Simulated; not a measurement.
# Cu2La2Se2O2, PBE: a self-consistent calculation at fixed positions

Program: an electronic-structure code (development build), plane waves with its own PAW datasets. The cell is strained, with displaced atoms. It was generated, and needn't be a real material.

## Input

Lengths are in Å, energies in eV and positions fractional. Keys for the starting density, mixing and convergence are left out.

```yaml
crystal:
  lattice:
    - [4.251315, -0.014865, -0.206291]
    - [-0.014865, 4.203225, -0.048724]
    - [-0.446223, -0.105394, 8.551252]
  atoms:
    - { symbol: Cu, position: [0.227021, 0.789064, 0.500074] }
    - { symbol: Cu, position: [0.758626, 0.239369, 0.499368] }
    - { symbol: La, position: [0.233426, 0.255528, 0.147136] }
    - { symbol: La, position: [0.758704, 0.727269, 0.853516] }
    - { symbol: Se, position: [0.241195, 0.263808, 0.673852] }
    - { symbol: Se, position: [0.745152, 0.751609, 0.32498] }
    - { symbol: O, position: [0.247079, 0.758727, 0.010383] }
    - { symbol: O, position: [0.732258, 0.26768, 0.000755] }
kpoints:
  mp_grid: { grid: [4, 4, 2], shift: [0.5, 0.0, 0.0] }
magnetization:
  spin_polarized: false
scf:
  occupations: { method: fermi_dirac }
  lower_state_search: "off"
hamiltonian:
  pseudopotentials: { kind: paw }
  xc: pbe
basis:
  ecutwfc: 420
```

## Result

- Free energy: -37833.9699 eV per cell, -4729.2462 eV per atom (its zero depends on the PAW datasets)
- Energy extrapolated to zero smearing: -37833.9698 eV per cell
- Valence electrons: 104
- k-points at the start of the run: 16
- Spin: not polarised

Electrons near each atom are the smooth valence density's integral over a sphere (radii in Å: Cu 1.40, La 1.40, Se 1.40, O 0.95). The spheres may overlap, only waves up to 11 Å⁻¹ are summed, and the values aren't ionic charges.

| Atom | Electrons |
|---|---|
| Cu 1 | 18.47 |
| Cu 2 | 18.47 |
| La 3 | 8.20 |
| La 4 | 8.20 |
| Se 5 | 15.13 |
| Se 6 | 15.13 |
| O 7 | 5.66 |
| O 8 | 5.66 |

Long-wave Fourier components of the smooth valence density, as its integral over the cell times exp(-iG·r), in electrons:

| h k l | d, Å | Re | Im |
|---|---|---|---|
| 0 0 1 | 8.518 | -27.3 | -0.56 |
| 0 0 2 | 4.259 | 25.0 | -0.74 |
| 1 0 0 | 4.235 | 4.07 | 0.15 |
| 0 1 0 | 4.202 | 2.68 | -0.45 |
| 1 0 -1 | 3.954 | -16.2 | -0.79 |
| 0 1 -1 | 3.806 | -18.9 | 2.07 |
| 0 1 1 | 3.732 | 8.11 | -1.06 |
| 1 0 1 | 3.648 | 9.75 | 0.65 |
| 1 0 -2 | 3.166 | 29.7 | 1.05 |
| 0 1 -2 | 3.029 | 29.9 | -0.95 |
| 1 -1 0 | 2.996 | -7.36 | -3.38 |
| 1 1 0 | 2.970 | 8.49 | -1.95 |
| 0 1 2 | 2.955 | -19.4 | -0.09 |
| 1 1 -1 | 2.884 | -14.1 | 0.99 |

This state isn't known to be the ground state.
